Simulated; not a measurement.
# B2, r2SCAN: a self-consistent calculation at fixed positions

Program: an electronic-structure code (development build), plane waves with its own PAW datasets. The cell is a known structure type with other elements put in, then strained and with its atoms displaced. It was generated, and needn't be a real material.

## Input

Lengths are in Å, energies in eV and positions fractional. Keys for the starting density, mixing and convergence are left out.

```yaml
crystal:
  lattice:
    - [2.009203, 0.033635, 0.026224]
    - [-0.975469, 1.734636, -0.020647]
    - [0.041526, -0.013778, 3.262275]
  atoms:
    - { symbol: B, position: [0.341906, 0.695331, 0.253782] }
    - { symbol: B, position: [0.692022, 0.351606, 0.753827] }
kpoints:
  mp_grid: { grid: [10, 10, 6], shift: [0.5, 0.0, 0.0] }
magnetization:
  spin_polarized: false
scf:
  occupations: { method: fermi_dirac }
  lower_state_search: "off"
hamiltonian:
  pseudopotentials: { kind: paw }
  xc: r2scan
basis:
  ecutwfc: 500
```

## Result

- Free energy: -309.8142 eV per cell, -154.9071 eV per atom (its zero depends on the PAW datasets)
- Energy extrapolated to zero smearing: -309.8090 eV per cell
- Valence electrons: 6
- k-points at the start of the run: 300
- Spin: not polarised

Electrons near each atom are the smooth valence density's integral over a sphere (radii in Å: B 1.15). The spheres may overlap, only waves up to 11 Å⁻¹ are summed, and the values aren't ionic charges.

| Atom | Electrons |
|---|---|
| B 1 | 3.36 |
| B 2 | 3.36 |

Long-wave Fourier components of the smooth valence density, as its integral over the cell times exp(-iG·r), in electrons:

| h k l | d, Å | Re | Im |
|---|---|---|---|
| 1 0 0 | 1.768 | -0.23 | 0.02 |
| 0 1 0 | 1.751 | -0.22 | 0.03 |
| 1 -1 0 | 1.717 | -0.24 | -0.01 |
| 0 0 2 | 1.631 | -0.21 | 0.01 |
| 1 0 1 | 1.566 | -0.13 | 0.02 |
| 0 1 -1 | 1.548 | -0.10 | 0.01 |
| 1 0 -1 | 1.542 | 0.09 | -0.01 |
| 0 1 1 | 1.537 | 0.08 | -0.01 |
| 1 -1 1 | 1.536 | 0.07 | 0.00 |
| 1 0 2 | 1.210 | -0.06 | 0.01 |
| 0 1 -2 | 1.199 | -0.06 | 0.01 |
| 1 -1 2 | 1.198 | -0.08 | 0.00 |
| 0 1 2 | 1.188 | -0.06 | 0.01 |
| 1 0 -2 | 1.188 | -0.06 | 0.00 |

This state isn't known to be the ground state.
